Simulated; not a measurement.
# GdO3H3, PBE: a self-consistent calculation at fixed positions

Program: an electronic-structure code (development build), plane waves with its own PAW datasets. The system is an isolated atom, molecule or cluster in a periodic box.

## Input

Lengths are in Å, energies in eV and positions fractional. Keys for the starting density, mixing and convergence are left out.

```yaml
crystal:
  lattice:
    - [13.433179, 0.0, 0.0]
    - [0.0, 13.445962, 0.0]
    - [0.0, 0.0, 11.86346]
  atoms:
    - { symbol: Gd, position: [0.483789916, 0.478819114, 0.392160385], spin: 7 }
    - { symbol: O, position: [0.653665068, 0.558235897, 0.469817483] }
    - { symbol: H, position: [0.642519583, 0.578006594, 0.546705463] }
    - { symbol: O, position: [0.357366127, 0.626147161, 0.396747367] }
    - { symbol: H, position: [0.346334932, 0.653994326, 0.471533215] }
    - { symbol: O, position: [0.425007897, 0.346005674, 0.525126443] }
    - { symbol: H, position: [0.414371778, 0.373200677, 0.607839615] }
kpoints:
  mp_grid: { grid: [1, 1, 1], shift: [0.0, 0.0, 0.0] }
magnetization:
  spin_polarized: true
scf:
  occupations: { method: gaussian, width: 0.1006 }
hamiltonian:
  pseudopotentials: { kind: paw }
  xc: pbe
basis:
  ecutwfc: 420
```

## Result

- Free energy: -11080.7952 eV per cell, -1582.9707 eV per atom (its zero depends on the PAW datasets)
- Energy extrapolated to zero smearing: -11080.7942 eV per cell
- Valence electrons: 39
- k-points at the start of the run: 1
- Spin: collinear
- Total spin moment of the cell: about 7.0 μB

Electrons near each atom are the smooth valence density's integral over a sphere (radii in Å: Gd 1.40, O 0.95, H 0.66). The spheres may overlap, only waves up to 11 Å⁻¹ are summed, and the values aren't ionic charges. The spin moments are the program's own, from other spheres that don't overlap.

| Atom | Electrons | Spin moment, μB |
|---|---|---|
| Gd 1 | 15.44 | 6.75 |
| O 2 | 5.69 | 0.01 |
| H 3 | 1.07 | 0.00 |
| O 4 | 5.68 | 0.01 |
| H 5 | 1.04 | 0.00 |
| O 6 | 5.62 | 0.00 |
| H 7 | 0.85 | 0.00 |

Long-wave Fourier components of the smooth valence density, as its integral over the cell times exp(-iG·r), in electrons:

| h k l | d, Å | Re | Im |
|---|---|---|---|
| 0 1 0 | 13.446 | -32.1 | -0.06 |
| 1 0 0 | 13.433 | -31.3 | -4.75 |
| 0 0 1 | 11.864 | -32.7 | -13.6 |
| 1 1 0 | 9.503 | 25.1 | 4.40 |
| 1 -1 0 | 9.503 | 27.0 | -0.51 |
| 0 1 1 | 8.896 | 29.7 | 13.0 |
| 0 1 -1 | 8.896 | 23.5 | -12.1 |
| 1 0 1 | 8.892 | 23.3 | 14.7 |
| 1 0 -1 | 8.892 | 28.5 | -8.22 |
| 1 1 1 | 7.417 | -19.6 | -16.4 |
| 1 1 -1 | 7.417 | -20.0 | 9.80 |
| 1 -1 1 | 7.417 | -19.2 | -6.97 |
| 1 -1 -1 | 7.417 | -26.5 | 10.1 |
| 0 2 0 | 6.723 | 16.9 | -1.17 |

This state isn't known to be the ground state.
